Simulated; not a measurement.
# O6V2B2, PBE with on-site exact exchange: a self-consistent calculation at fixed positions

Program: an electronic-structure code (development build), plane waves with its own PAW datasets. The cell is strained, with displaced atoms. It was generated, and needn't be a real material.

## Input

Lengths are in Å, energies in eV and positions fractional. Keys for the starting density, mixing and convergence are left out.

```yaml
crystal:
  lattice:
    - [2.261874, 3.940767, 0.198389]
    - [-2.236589, 3.926169, 0.056399]
    - [-2.096393, 1.45783, 4.564032]
  atoms:
    - { symbol: O, position: [0.940725, 0.51005, 0.749986] }
    - { symbol: O, position: [0.551835, 0.197906, 0.750786] }
    - { symbol: O, position: [0.246316, 0.799842, 0.753653] }
    - { symbol: O, position: [0.055061, 0.500659, 0.25077] }
    - { symbol: O, position: [0.446806, 0.806506, 0.244988] }
    - { symbol: O, position: [0.745949, 0.197815, 0.252033] }
    - { symbol: V, position: [0.997743, 0.000376, 0.003007] }
    - { symbol: V, position: [0.496741, 0.998617, 0.499789] }
    - { symbol: B, position: [0.255076, 0.499122, 0.751779] }
    - { symbol: B, position: [0.751556, 0.498699, 0.252773] }
kpoints:
  mp_grid: { grid: [5, 5, 4], shift: [0.0, 0.5, 0.5] }
magnetization:
  spin_polarized: true
scf:
  occupations: { method: fermi_dirac }
hamiltonian:
  pseudopotentials: { kind: paw }
  xc: pbe
  hubbard:
    projectors: all-electron-ortho-atomic
    sites: [{ species: V, l: d, exx: { coeff: 0.35 } }]
basis:
  ecutwfc: 420
```

## Result

- Free energy: -9537.6876 eV per cell, -953.7688 eV per atom (its zero depends on the PAW datasets)
- Energy extrapolated to zero smearing: -9537.6876 eV per cell
- Valence electrons: 68
- k-points at the start of the run: 50
- Spin: collinear
- Total spin moment of the cell: about 4.0 μB

Electrons near each atom are the smooth valence density's integral over a sphere (radii in Å: O 0.95, V 1.40, B 1.15). The spheres may overlap, only waves up to 11 Å⁻¹ are summed, and the values aren't ionic charges. The spin moments are the program's own, from other spheres that don't overlap.

| Atom | Electrons | Spin moment, μB |
|---|---|---|
| O 1 | 5.98 | 0.00 |
| O 2 | 6.00 | 0.00 |
| O 3 | 6.08 | 0.00 |
| O 4 | 6.00 | 0.00 |
| O 5 | 6.00 | 0.00 |
| O 6 | 6.06 | 0.00 |
| V 7 | 13.16 | 1.48 |
| V 8 | 13.16 | 1.47 |
| B 9 | 5.52 | 0.01 |
| B 10 | 5.39 | 0.01 |

Long-wave Fourier components of the smooth valence density, as the integral over the cell of the density times exp(-iG·r), in electrons:

| h k l | d, Å | Re | Im |
|---|---|---|---|
| 0 0 1 | 4.578 | 0.21 | -0.19 |
| 1 0 0 | 3.846 | -0.17 | 0.03 |
| 0 1 1 | 3.724 | -0.20 | -0.20 |
| 1 1 0 | 3.712 | -0.09 | 0.34 |
| 1 1 1 | 3.510 | 11.7 | 0.22 |
| 0 1 0 | 3.420 | 11.6 | 0.35 |
| 1 0 -1 | 3.273 | 11.4 | 0.09 |
| 1 0 1 | 2.699 | 19.8 | 0.03 |
| 0 1 2 | 2.547 | 19.3 | -0.51 |
| 1 1 -1 | 2.505 | 19.0 | 0.15 |
| 1 1 2 | 2.324 | -0.25 | -0.55 |
| 0 0 2 | 2.289 | -10.0 | -0.09 |
| 0 1 -1 | 2.269 | 0.39 | 0.41 |
| 2 1 0 | 2.265 | 4.14 | 0.36 |

This state isn't known to be the ground state.
